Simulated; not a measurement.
# Pb2CoTeO6, PBE: a self-consistent calculation at fixed positions

Program: an electronic-structure code (development build), plane waves with its own PAW datasets. The cell matches entry 2002812 of the Crystallography Open Database, at 1.002 times its volume per atom.

## Input

Lengths are in Å, energies in eV and positions fractional. Keys for the starting density, mixing and convergence are left out.

```yaml
crystal:
  lattice:
    - [-2.83248232, 2.83248232, 4.0045319]
    - [2.83248232, -2.83248232, 4.0045319]
    - [2.83248232, 2.83248232, -4.0045319]
  atoms:
    - { symbol: Pb, position: [0.25, 0.75, 0.5] }
    - { symbol: Pb, position: [0.75, 0.25, 0.5] }
    - { symbol: Co, position: [0.0, 0.0, 0.0], spin: 3.0 }
    - { symbol: Te, position: [0.5, 0.5, 0.0] }
    - { symbol: O, position: [0.26145, 0.26145, 0.5229] }
    - { symbol: O, position: [0.26145, 0.73855, 0.0] }
    - { symbol: O, position: [0.73855, 0.73855, 0.4771] }
    - { symbol: O, position: [0.73855, 0.26145, 0.0] }
    - { symbol: O, position: [0.2596, 0.2596, 0.0] }
    - { symbol: O, position: [0.7404, 0.7404, 0.0] }
kpoints:
  mp_grid: { grid: [4, 4, 5], shift: [0.0, 0.0, 0.0] }
magnetization:
  spin_polarized: true
scf:
  occupations: { method: tetrahedron }
hamiltonian:
  pseudopotentials: { kind: paw }
  xc: pbe
basis:
  ecutwfc: 420
```

## Result

- Free energy: -39317.8851 eV per cell, -3931.7885 eV per atom (its zero depends on the PAW datasets)
- Valence electrons: 97
- k-points at the start of the run: 42 (the crystal's symmetry wasn't imposed)
- Spin: collinear
- Total spin moment of the cell: about 3.0 μB

Electrons near each atom are the smooth valence density's integral over a sphere (radii in Å: Pb 1.40, Co 1.39, Te 1.40, O 0.95). The spheres may overlap, only waves up to 11 Å⁻¹ are summed, and the values aren't ionic charges. The spin moments are the program's own, from other spheres that don't overlap.

| Atom | Electrons | Spin moment, μB |
|---|---|---|
| Pb 1 | 11.73 | 0.00 |
| Pb 2 | 11.73 | 0.00 |
| Co 3 | 16.43 | 2.48 |
| Te 4 | 15.45 | 0.02 |
| O 5 | 5.74 | 0.05 |
| O 6 | 5.74 | 0.05 |
| O 7 | 5.74 | 0.05 |
| O 8 | 5.74 | 0.05 |
| O 9 | 5.73 | 0.05 |
| O 10 | 5.73 | 0.05 |

Long-wave Fourier components of the smooth valence density, as its integral over the cell times exp(-iG·r), in electrons:

| h k l | d, Å | Re | Im |
|---|---|---|---|
| 0 1 0 | 4.625 | 0.30 | 0.00 |
| 0 1 -1 | 4.625 | 0.30 | 0.00 |
| 1 0 0 | 4.625 | 0.31 | 0.00 |
| 1 0 -1 | 4.625 | 0.30 | 0.00 |
| 0 0 1 | 4.006 | 16.7 | 0.00 |
| 1 -1 0 | 4.006 | 16.7 | 0.00 |
| 1 1 -1 | 4.005 | 16.7 | 0.00 |
| 1 -1 1 | 2.833 | 26.3 | 0.00 |
| 1 -1 -1 | 2.833 | 26.2 | 0.00 |
| 0 2 -1 | 2.832 | 26.2 | 0.00 |
| 1 1 0 | 2.832 | 26.2 | 0.00 |
| 1 1 -2 | 2.832 | 26.2 | 0.00 |
| 2 0 -1 | 2.832 | 26.2 | 0.00 |
| 0 1 1 | 2.416 | 4.15 | 0.00 |

This state isn't known to be the ground state.
